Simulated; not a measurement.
# MgCl5, a composed functional: a self-consistent calculation at fixed positions

Program: an electronic-structure code (development build), plane waves with its own PAW datasets. The system is an isolated atom, molecule or cluster in a periodic box.

## Input

Lengths are in Å, energies in eV and positions fractional. Keys for the starting density, mixing and convergence are left out.

```yaml
crystal:
  lattice:
    - [13.363155, 0.0, 0.0]
    - [0.0, 13.960259, 0.0]
    - [0.0, 0.0, 14.41597]
  atoms:
    - { symbol: Mg, position: [0.461808167, 0.507520262, 0.496882004] }
    - { symbol: Cl, position: [0.373977912, 0.346005933, 0.50533063] }
    - { symbol: Cl, position: [0.638533526, 0.511725846, 0.473064042] }
    - { symbol: Cl, position: [0.361466474, 0.653994067, 0.531370829] }
    - { symbol: Cl, position: [0.48862804, 0.491484653, 0.664931862] }
    - { symbol: Cl, position: [0.431995804, 0.527984674, 0.335068138] }
kpoints:
  mp_grid: { grid: [1, 1, 1], shift: [0.0, 0.0, 0.0] }
magnetization:
  spin_polarized: false
scf:
  occupations: { method: fermi_dirac, width: 0.0622 }
  lower_state_search: "off"
hamiltonian:
  pseudopotentials: { kind: paw }
  xc: { exchange: r2scan, correlation: pbesol }
total_charge: -1
basis:
  ecutwfc: 500
```

## Result

- Free energy: -7369.8858 eV per cell, -1228.3143 eV per atom (its zero depends on the PAW datasets)
- Energy extrapolated to zero smearing: -7369.7772 eV per cell
- Valence electrons: 46
- k-points at the start of the run: 1
- Spin: not polarised

Electrons near each atom are the smooth valence density's integral over a sphere (radii in Å: Mg 1.40, Cl 1.28). The spheres may overlap, only waves up to 11 Å⁻¹ are summed, and the values aren't ionic charges.

| Atom | Electrons |
|---|---|
| Mg 1 | 9.01 |
| Cl 2 | 6.10 |
| Cl 3 | 6.13 |
| Cl 4 | 6.11 |
| Cl 5 | 6.09 |
| Cl 6 | 6.12 |

Long-wave Fourier components of the smooth valence density, as its integral over the cell times exp(-iG·r), in electrons:

| h k l | d, Å | Re | Im |
|---|---|---|---|
| 0 0 1 | 14.416 | -37.5 | 0.23 |
| 0 1 0 | 13.960 | -38.2 | 1.81 |
| 1 0 0 | 13.363 | -36.4 | -10.6 |
| 0 1 1 | 10.029 | 30.9 | -0.86 |
| 0 1 -1 | 10.029 | 29.8 | -1.61 |
| 1 0 1 | 9.800 | 28.8 | 8.06 |
| 1 0 -1 | 9.800 | 28.8 | 9.24 |
| 1 1 0 | 9.653 | 31.6 | 4.78 |
| 1 -1 0 | 9.653 | 30.7 | 7.04 |
| 1 1 1 | 8.021 | -24.5 | -3.00 |
| 1 1 -1 | 8.021 | -24.0 | -4.06 |
| 1 -1 1 | 8.021 | -22.8 | -5.00 |
| 1 -1 -1 | 8.021 | -25.1 | -4.82 |
| 0 0 2 | 7.208 | 21.0 | -0.40 |

This state isn't known to be the ground state.
